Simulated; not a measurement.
# Be2H2Cl4, B3LYP: a self-consistent calculation at fixed positions

Program: an electronic-structure code (development build), plane waves with its own PAW datasets. The cell is a known structure type with other elements put in, at an estimated volume. It was generated, and needn't be a real material.

## Input

Lengths are in Å, energies in eV and positions fractional. Keys for the starting density, mixing and convergence are left out.

```yaml
crystal:
  lattice:
    - [-2.835307, 2.835307, 3.405369]
    - [2.835307, -2.835307, 3.405369]
    - [2.835307, 2.835307, -3.405369]
  atoms:
    - { symbol: Be, position: [0.0, 0.0, 0.0] }
    - { symbol: Be, position: [0.5, 0.5, 0.0] }
    - { symbol: H, position: [0.5, 0.0, 0.5] }
    - { symbol: H, position: [0.0, 0.5, 0.5] }
    - { symbol: Cl, position: [0.6408, 0.1408, 0.7816] }
    - { symbol: Cl, position: [0.1408, 0.3592, 0.5] }
    - { symbol: Cl, position: [0.3592, 0.8592, 0.2184] }
    - { symbol: Cl, position: [0.8592, 0.6408, 0.5] }
kpoints:
  mp_grid: { grid: [3, 3, 3], shift: [0, 0, 0] }
magnetization:
  spin_polarized: false
scf:
  occupations: { method: fermi_dirac }
hamiltonian:
  pseudopotentials: { kind: paw }
  xc: b3lyp
basis:
  ecutwfc: 420
```

## Result

The hybrid ran on the mesh above. Its free energy and density were then corrected to a 4×4×5 mesh, by adding the change that a BLYP run showed between the two meshes.

- Free energy: -4544.9984 eV per cell, -568.1248 eV per atom (its zero depends on the PAW datasets)
- Valence electrons: 34
- k-points at the start of the run: 6
- Spin: not polarised

Electrons near each atom are the smooth valence density's integral over a sphere (radii in Å: Be 1.31, H 0.66, Cl 1.28). The spheres may overlap, only waves up to 11 Å⁻¹ are summed, and the values aren't ionic charges.

| Atom | Electrons |
|---|---|
| Be 1 | 1.87 |
| Be 2 | 1.87 |
| H 3 | 1.51 |
| H 4 | 1.51 |
| Cl 5 | 6.82 |
| Cl 6 | 6.82 |
| Cl 7 | 6.82 |
| Cl 8 | 6.82 |

Long-wave Fourier components of the smooth valence density, as its integral over the cell times exp(-iG·r), in electrons:

| h k l | d, Å | Re | Im |
|---|---|---|---|
| 0 0 1 | 4.010 | -7.11 | 0.00 |
| 1 -1 0 | 4.010 | -7.11 | 0.00 |
| 1 1 -1 | 3.405 | 18.6 | 0.00 |
| 1 -1 1 | 2.835 | -0.53 | 0.00 |
| 1 -1 -1 | 2.835 | -0.53 | 0.00 |
| 0 2 -1 | 2.596 | -5.17 | 0.00 |
| 1 1 0 | 2.596 | -5.17 | 0.00 |
| 2 0 -1 | 2.596 | -5.17 | 0.00 |
| 1 1 -2 | 2.596 | -5.17 | 0.00 |
| 1 -2 0 | 2.377 | -7.23 | 0.00 |
| 1 -2 1 | 2.377 | 7.23 | 0.00 |
| 2 -1 0 | 2.377 | 7.23 | 0.00 |
| 0 1 1 | 2.377 | 7.23 | 0.00 |
| 0 1 -2 | 2.377 | -7.23 | 0.00 |

This state isn't known to be the ground state.
